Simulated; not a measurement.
# Au4Se4, PBE: a self-consistent calculation at fixed positions

Program: an electronic-structure code (development build), plane waves with its own PAW datasets. The cell is a crystal's, with a point defect. It was generated, and needn't be a real material. It carries a charge of -1 e.

## Input

Lengths are in Å, energies in eV and positions fractional. Keys for the starting density, mixing and convergence are left out.

```yaml
crystal:
  lattice:
    - [3.923312, -0.043944, -0.043093]
    - [-0.043944, 3.922451, -0.02198]
    - [-0.136014, -0.069376, 12.206362]
  atoms:
    - { symbol: Au, position: [0.006539, 0.018668, 0.003434] }
    - { symbol: Au, position: [0.49625, 0.010867, 0.500996] }
    - { symbol: Au, position: [0.494907, 0.497727, 0.001115] }
    - { symbol: Se, position: [0.000255, 0.48499, 0.496971] }
    - { symbol: Se, position: [0.256754, 0.241908, 0.151193] }
    - { symbol: Se, position: [0.243709, 0.254289, 0.65363] }
    - { symbol: Se, position: [0.754187, 0.755188, 0.349864] }
    - { symbol: Au, position: [0.740592, 0.737314, 0.848792] }
kpoints:
  mp_grid: { grid: [5, 5, 2], shift: [0.5, 0.0, 0.5] }
magnetization:
  spin_polarized: false
scf:
  occupations: { method: fermi_dirac }
  lower_state_search: "off"
hamiltonian:
  pseudopotentials: { kind: paw }
  xc: pbe
total_charge: -1
basis:
  ecutwfc: 420
```

## Result

- Free energy: -74456.7190 eV per cell, -9307.0899 eV per atom (its zero depends on the PAW datasets)
- Energy extrapolated to zero smearing: -74456.6192 eV per cell
- Valence electrons: 141
- k-points at the start of the run: 25
- Spin: not polarised

Electrons near each atom are the smooth valence density's integral over a sphere (radii in Å: Au 1.40, Se 1.40). The spheres may overlap, only waves up to 11 Å⁻¹ are summed, and the values aren't ionic charges.

| Atom | Electrons |
|---|---|
| Au 1 | 18.31 |
| Au 2 | 18.12 |
| Au 3 | 18.29 |
| Se 4 | 15.29 |
| Se 5 | 15.46 |
| Se 6 | 15.25 |
| Se 7 | 15.23 |
| Au 8 | 18.11 |

Long-wave Fourier components of the smooth valence density, as the integral over the cell of the density times exp(-iG·r), in electrons:

| h k l | d, Å | Re | Im |
|---|---|---|---|
| 0 0 1 | 12.204 | 4.61 | 1.78 |
| 0 0 2 | 6.102 | 44.7 | 1.82 |
| 0 0 3 | 4.068 | 0.26 | -1.91 |
| 1 0 0 | 3.922 | -2.20 | 0.19 |
| 0 1 0 | 3.921 | 1.15 | -2.43 |
| 1 0 -1 | 3.758 | 1.39 | 0.62 |
| 0 1 -1 | 3.746 | -0.85 | 2.81 |
| 0 1 1 | 3.721 | -3.06 | -0.94 |
| 1 0 1 | 3.710 | -0.84 | -0.64 |
| 1 0 -2 | 3.333 | 43.7 | -0.92 |
| 0 1 -2 | 3.317 | 45.9 | -1.62 |
| 0 1 2 | 3.282 | -43.2 | -5.22 |
| 1 0 2 | 3.266 | -45.2 | -1.21 |
| 0 0 4 | 3.051 | 11.0 | -0.51 |

This state isn't known to be the ground state.
